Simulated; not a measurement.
# Y2Nb2O8, r2SCAN: a self-consistent calculation at fixed positions

Program: an electronic-structure code (development build), plane waves with its own PAW datasets. The cell is a known structure type with other elements put in, at an estimated volume. It was generated, and needn't be a real material.

## Input

Lengths are in Å, energies in eV and positions fractional. Keys for the starting density, mixing and convergence are left out.

```yaml
crystal:
  lattice:
    - [-0.4103681, 0.0, 5.14273772]
    - [5.39099646, 0.0, 0.0]
    - [2.49031367, 5.57028939, 2.57136886]
  atoms:
    - { symbol: "Y", position: [0.87901, 0.12901, 0.24198] }
    - { symbol: "Y", position: [0.12099, 0.87099, 0.75802] }
    - { symbol: Nb, position: [0.35628, 0.60628, 0.28744] }
    - { symbol: Nb, position: [0.64372, 0.39372, 0.71256] }
    - { symbol: O, position: [0.49157, 0.28591, 0.43614] }
    - { symbol: O, position: [0.07229, 0.77795, 0.43614] }
    - { symbol: O, position: [0.50843, 0.71409, 0.56386] }
    - { symbol: O, position: [0.92771, 0.22205, 0.56386] }
    - { symbol: O, position: [0.78732, 0.44772, 0.9203] }
    - { symbol: O, position: [0.29238, 0.13198, 0.9203] }
    - { symbol: O, position: [0.21268, 0.55228, 0.0797] }
    - { symbol: O, position: [0.70762, 0.86802, 0.0797] }
kpoints:
  mp_grid: { grid: [4, 4, 3], shift: [0.5, 0.5, 0.0] }
magnetization:
  spin_polarized: false
scf:
  occupations: { method: fermi_dirac }
  lower_state_search: "off"
hamiltonian:
  pseudopotentials: { kind: paw }
  xc: r2scan
basis:
  ecutwfc: 500
```

## Result

- Free energy: -21415.9670 eV per cell, -1784.6639 eV per atom (its zero depends on the PAW datasets)
- Energy extrapolated to zero smearing: -21415.9670 eV per cell
- Valence electrons: 96
- k-points at the start of the run: 24
- Spin: not polarised

Electrons near each atom are the smooth valence density's integral over a sphere (radii in Å: Y 1.40, Nb 1.40, O 0.95). The spheres may overlap, only waves up to 11 Å⁻¹ are summed, and the values aren't ionic charges.

| Atom | Electrons |
|---|---|
| Y 1 | 8.79 |
| Y 2 | 8.79 |
| Nb 3 | 11.96 |
| Nb 4 | 11.96 |
| O 5 | 5.77 |
| O 6 | 5.77 |
| O 7 | 5.77 |
| O 8 | 5.77 |
| O 9 | 5.78 |
| O 10 | 5.78 |
| O 11 | 5.78 |
| O 12 | 5.78 |

Long-wave Fourier components of the smooth valence density, as its integral over the cell times exp(-iG·r), in electrons:

| h k l | d, Å | Re | Im |
|---|---|---|---|
| 0 0 1 | 5.570 | -4.86 | 0.00 |
| 0 1 0 | 4.840 | -7.79 | 0.00 |
| 0 1 1 | 4.840 | 7.79 | 0.00 |
| 1 0 0 | 4.669 | -1.99 | 0.00 |
| 1 0 1 | 4.669 | -1.99 | 0.00 |
| 1 -1 1 | 3.180 | 25.3 | 0.00 |
| 1 -1 -1 | 3.180 | -25.3 | 0.00 |
| 0 1 2 | 3.055 | 4.14 | 0.00 |
| 0 1 -1 | 3.055 | -4.14 | 0.00 |
| 1 0 2 | 3.011 | 7.49 | 0.00 |
| 1 0 -1 | 3.011 | 7.49 | 0.00 |
| 1 1 0 | 3.009 | 23.0 | 0.00 |
| 1 1 2 | 3.009 | -23.0 | 0.00 |
| 0 0 2 | 2.785 | 0.86 | 0.00 |

This state isn't known to be the ground state.
